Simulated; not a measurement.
# BeHgF3, Hartree-Fock: a self-consistent calculation at fixed positions

Program: an electronic-structure code (development build), plane waves with its own PAW datasets. The cell is a known structure type with other elements put in, at an estimated volume. It was generated, and needn't be a real material.

## Input

Lengths are in Å, energies in eV and positions fractional. Keys for the starting density, mixing and convergence are left out.

```yaml
crystal:
  lattice:
    - [3.899831, 0.0, 0.0]
    - [0.0, 3.899831, 0.0]
    - [0.0, 0.0, 3.899831]
  atoms:
    - { symbol: Be, position: [0.0, 0.0, 0.0] }
    - { symbol: Hg, position: [0.5, 0.5, 0.5] }
    - { symbol: F, position: [0.0, 0.5, 0.5] }
    - { symbol: F, position: [0.5, 0.0, 0.5] }
    - { symbol: F, position: [0.5, 0.5, 0.0] }
kpoints:
  mp_grid: { grid: [3, 3, 3], shift: [0, 0, 0] }
magnetization:
  spin_polarized: false
scf:
  occupations: { method: fermi_dirac }
hamiltonian:
  pseudopotentials: { kind: paw }
  xc: hf
basis:
  ecutwfc: 420
```

## Result

The hybrid ran on the mesh above. Its free energy and density were then corrected to a 5×5×5 mesh, by adding the change that a PBE run showed between the two meshes.

- Free energy: -16159.6318 eV per cell, -3231.9264 eV per atom (its zero depends on the PAW datasets)
- Valence electrons: 43
- k-points at the start of the run: 4
- Spin: not polarised

Electrons near each atom are the smooth valence density's integral over a sphere (radii in Å: Be 1.31, Hg 1.40, F 0.96). The spheres may overlap, only waves up to 11 Å⁻¹ are summed, and the values aren't ionic charges.

| Atom | Electrons |
|---|---|
| Be 1 | 0.77 |
| Hg 2 | 19.79 |
| F 3 | 6.99 |
| F 4 | 6.99 |
| F 5 | 6.99 |

Long-wave Fourier components of the smooth valence density, as its integral over the cell times exp(-iG·r), in electrons:

| h k l | d, Å | Re | Im |
|---|---|---|---|
| 0 0 1 | 3.900 | -20.5 | 0.00 |
| 0 1 0 | 3.900 | -20.5 | 0.00 |
| 1 0 0 | 3.900 | -20.5 | 0.00 |
| 0 1 1 | 2.758 | 6.60 | 0.00 |
| 0 1 -1 | 2.758 | 6.60 | 0.00 |
| 1 0 1 | 2.758 | 6.60 | 0.00 |
| 1 0 -1 | 2.758 | 6.60 | 0.00 |
| 1 1 0 | 2.758 | 6.60 | 0.00 |
| 1 -1 0 | 2.758 | 6.60 | 0.00 |
| 1 1 1 | 2.252 | 4.31 | 0.00 |
| 1 1 -1 | 2.252 | 4.31 | 0.00 |
| 1 -1 1 | 2.252 | 4.31 | 0.00 |
| 1 -1 -1 | 2.252 | 4.31 | 0.00 |
| 0 0 2 | 1.950 | 19.6 | 0.00 |

This state isn't known to be the ground state.
